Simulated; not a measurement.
# O4Rh2, r2SCAN with spin-orbit coupling: a self-consistent calculation at fixed positions

Program: an electronic-structure code (development build), plane waves with its own PAW datasets. The cell is strained, with displaced atoms. It was generated, and needn't be a real material.

## Input

Lengths are in Å, energies in eV and positions fractional. Keys for the starting density, mixing and convergence are left out.

```yaml
crystal:
  lattice:
    - [4.485508, -0.076112, 0.06974]
    - [-0.076112, 4.484619, -0.003287]
    - [0.048005, -0.002263, 3.191772]
  atoms:
    - { symbol: O, position: [0.32328, 0.303731, 0.947416] }
    - { symbol: O, position: [0.22409, 0.803898, 0.458363] }
    - { symbol: O, position: [0.685335, 0.644165, 0.037257] }
    - { symbol: O, position: [0.842756, 0.179718, 0.530489] }
    - { symbol: Rh, position: [0.00212, 0.951465, 0.049603] }
    - { symbol: Rh, position: [0.47922, 0.495156, 0.438985] }
kpoints:
  mp_grid: { grid: [4, 4, 6], shift: [0.0, 0.5, 0.0] }
magnetization:
  noncollinear: true
  spin_orbit: true
scf:
  occupations: { method: fermi_dirac }
hamiltonian:
  pseudopotentials: { kind: paw_fr }
  xc: r2scan
basis:
  ecutwfc: 500
```

## Result

- Free energy: -15084.0121 eV per cell, -2514.0020 eV per atom (its zero depends on the PAW datasets)
- Energy extrapolated to zero smearing: -15083.9607 eV per cell
- Valence electrons: 58
- k-points at the start of the run: 48
- Spin: spinor wavefunctions, with every site's spin moment under 0.01 μB

Electrons near each atom are the smooth valence density's integral over a sphere (radii in Å: O 0.95, Rh 1.40). The spheres may overlap, only waves up to 11 Å⁻¹ are summed, and the values aren't ionic charges.

| Atom | Electrons |
|---|---|
| O 1 | 5.72 |
| O 2 | 5.83 |
| O 3 | 5.89 |
| O 4 | 5.62 |
| Rh 5 | 16.80 |
| Rh 6 | 17.52 |

Long-wave Fourier components of the smooth valence density, as its integral over the cell times exp(-iG·r), in electrons:

| h k l | d, Å | Re | Im |
|---|---|---|---|
| 0 1 0 | 4.483 | -1.54 | 2.89 |
| 1 0 0 | 4.482 | -0.49 | -2.57 |
| 1 -1 0 | 3.225 | 24.0 | -2.32 |
| 0 0 1 | 3.191 | 0.13 | -7.38 |
| 1 1 0 | 3.117 | 24.5 | 2.70 |
| 1 0 1 | 2.638 | 11.3 | 2.35 |
| 0 1 -1 | 2.600 | 6.00 | 1.43 |
| 0 1 1 | 2.599 | 14.7 | 3.17 |
| 1 0 -1 | 2.563 | 11.3 | 1.07 |
| 1 -1 1 | 2.294 | 9.77 | -10.4 |
| 1 1 1 | 2.253 | -10.9 | -4.37 |
| 1 -1 -1 | 2.243 | 12.5 | -1.20 |
| 0 2 0 | 2.241 | 5.88 | 3.29 |
| 2 0 0 | 2.241 | 6.33 | 4.10 |

This state isn't known to be the ground state.
